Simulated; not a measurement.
# H2Ge4Gd4, PBE: a self-consistent calculation at fixed positions

Program: an electronic-structure code (development build), plane waves with its own PAW datasets. The cell is a known structure type with other elements put in, at an estimated volume. It was generated, and needn't be a real material.

## Input

Lengths are in Å, energies in eV and positions fractional. Keys for the starting density, mixing and convergence are left out.

```yaml
crystal:
  lattice:
    - [0.0, 5.520455, 0.0]
    - [4.917582, -2.760227, 0.0]
    - [1.918343, 0.0, -7.297243]
  atoms:
    - { symbol: H, position: [0.1636, 0.0, 0.25] }
    - { symbol: H, position: [0.8364, 0.0, 0.75] }
    - { symbol: Ge, position: [0.268, 0.277, 0.5016] }
    - { symbol: Ge, position: [0.991, 0.723, 0.9984] }
    - { symbol: Ge, position: [0.732, 0.723, 0.4984] }
    - { symbol: Ge, position: [0.009, 0.277, 0.0016] }
    - { symbol: Gd, position: [0.48513, 0.71052, 0.14741] }
    - { symbol: Gd, position: [0.77461, 0.28948, 0.35259] }
    - { symbol: Gd, position: [0.51487, 0.28948, 0.85259] }
    - { symbol: Gd, position: [0.22539, 0.71052, 0.64741] }
kpoints:
  mp_grid: { grid: [4, 4, 3], shift: [0.0, 0.0, 0.0] }
magnetization:
  spin_polarized: false
scf:
  occupations: { method: fermi_dirac }
  lower_state_search: "off"
hamiltonian:
  pseudopotentials: { kind: paw }
  xc: pbe
basis:
  ecutwfc: 420
```

## Result

- Free energy: -54514.3778 eV per cell, -5451.4378 eV per atom (its zero depends on the PAW datasets)
- Energy extrapolated to zero smearing: -54512.8021 eV per cell
- Valence electrons: 130
- k-points at the start of the run: 17
- Spin: not polarised

Electrons near each atom are the smooth valence density's integral over a sphere (radii in Å: H 0.66, Ge 1.40, Gd 1.40). The spheres may overlap, only waves up to 11 Å⁻¹ are summed, and the values aren't ionic charges.

| Atom | Electrons |
|---|---|
| H 1 | 0.48 |
| H 2 | 0.48 |
| Ge 3 | 13.04 |
| Ge 4 | 13.04 |
| Ge 5 | 13.04 |
| Ge 6 | 13.04 |
| Gd 7 | 15.90 |
| Gd 8 | 15.90 |
| Gd 9 | 15.90 |
| Gd 10 | 15.90 |

Long-wave Fourier components of the smooth valence density, as its integral over the cell times exp(-iG·r), in electrons:

| h k l | d, Å | Re | Im |
|---|---|---|---|
| 1 -1 0 | 4.775 | -1.73 | 0.00 |
| 1 0 0 | 4.775 | -1.73 | 0.00 |
| 0 1 0 | 4.756 | -20.2 | 0.00 |
| 1 0 1 | 4.252 | 25.0 | 0.00 |
| 1 -1 -1 | 4.252 | -25.0 | 0.00 |
| 1 -1 1 | 3.780 | 9.66 | 0.00 |
| 1 0 -1 | 3.780 | -9.66 | 0.00 |
| 0 0 2 | 3.649 | 27.8 | 0.00 |
| 0 1 2 | 3.333 | 36.5 | 0.00 |
| 1 0 2 | 3.096 | -1.11 | 0.00 |
| 1 -1 -2 | 3.096 | -1.11 | 0.00 |
| 1 -2 -1 | 2.783 | 15.5 | 0.00 |
| 1 1 1 | 2.783 | -15.5 | 0.00 |
| 2 -1 0 | 2.760 | -5.19 | 0.00 |

This state isn't known to be the ground state.
